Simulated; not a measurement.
# Ca2H2Br2, a composed functional: a self-consistent calculation at fixed positions

Program: an electronic-structure code (development build), plane waves with its own PAW datasets. The cell is strained, with displaced atoms. It was generated, and needn't be a real material.

## Input

Lengths are in Å, energies in eV and positions fractional. Keys for the starting density, mixing and convergence are left out.

```yaml
crystal:
  lattice:
    - [3.885221, 0.05095, 0.025258]
    - [0.05095, 3.723357, 0.039484]
    - [0.051793, 0.080964, 7.624414]
  atoms:
    - { symbol: Ca, position: [0.066505, 0.542115, 0.161142] }
    - { symbol: Ca, position: [0.487156, 0.957168, 0.837165] }
    - { symbol: H, position: [0.038989, 0.984805, 0.987206] }
    - { symbol: H, position: [0.452377, 0.544627, 0.019709] }
    - { symbol: Br, position: [0.001412, 0.556781, 0.673313] }
    - { symbol: Br, position: [0.479154, 0.949123, 0.328998] }
kpoints:
  mp_grid: { grid: [5, 5, 3], shift: [0.0, 0.5, 0.5] }
magnetization:
  spin_polarized: false
scf:
  occupations: { method: fermi_dirac }
  lower_state_search: "off"
hamiltonian:
  pseudopotentials: { kind: paw }
  xc: { exchange: r2scan, correlation: pbe }
basis:
  ecutwfc: 500
```

## Result

- Free energy: -9268.6540 eV per cell, -1544.7757 eV per atom (its zero depends on the PAW datasets)
- Energy extrapolated to zero smearing: -9268.6540 eV per cell
- Valence electrons: 36
- k-points at the start of the run: 38
- Spin: not polarised

Electrons near each atom are the smooth valence density's integral over a sphere (radii in Å: Ca 1.40, H 0.66, Br 1.40). The spheres may overlap, only waves up to 11 Å⁻¹ are summed, and the values aren't ionic charges.

| Atom | Electrons |
|---|---|
| Ca 1 | 8.61 |
| Ca 2 | 8.51 |
| H 3 | 0.71 |
| H 4 | 0.74 |
| Br 5 | 6.22 |
| Br 6 | 6.23 |

Long-wave Fourier components of the smooth valence density, as its integral over the cell times exp(-iG·r), in electrons:

| h k l | d, Å | Re | Im |
|---|---|---|---|
| 0 0 1 | 7.623 | 5.50 | 0.03 |
| 1 0 0 | 3.884 | -0.50 | -4.41 |
| 0 0 2 | 3.811 | -8.69 | -0.07 |
| 0 1 0 | 3.722 | 0.07 | 6.54 |
| 1 0 1 | 3.479 | -2.34 | -5.34 |
| 1 0 -1 | 3.443 | 1.97 | 1.61 |
| 0 1 1 | 3.372 | -0.23 | 5.28 |
| 0 1 -1 | 3.317 | 0.03 | -3.39 |
| 1 0 2 | 2.738 | -1.07 | -11.7 |
| 1 1 0 | 2.724 | -11.6 | 1.19 |
| 1 0 -2 | 2.703 | 1.50 | 13.2 |
| 0 1 2 | 2.691 | 0.06 | 10.9 |
| 1 -1 0 | 2.652 | -12.8 | 1.53 |
| 0 1 -2 | 2.635 | -0.11 | -14.2 |

This state isn't known to be the ground state.
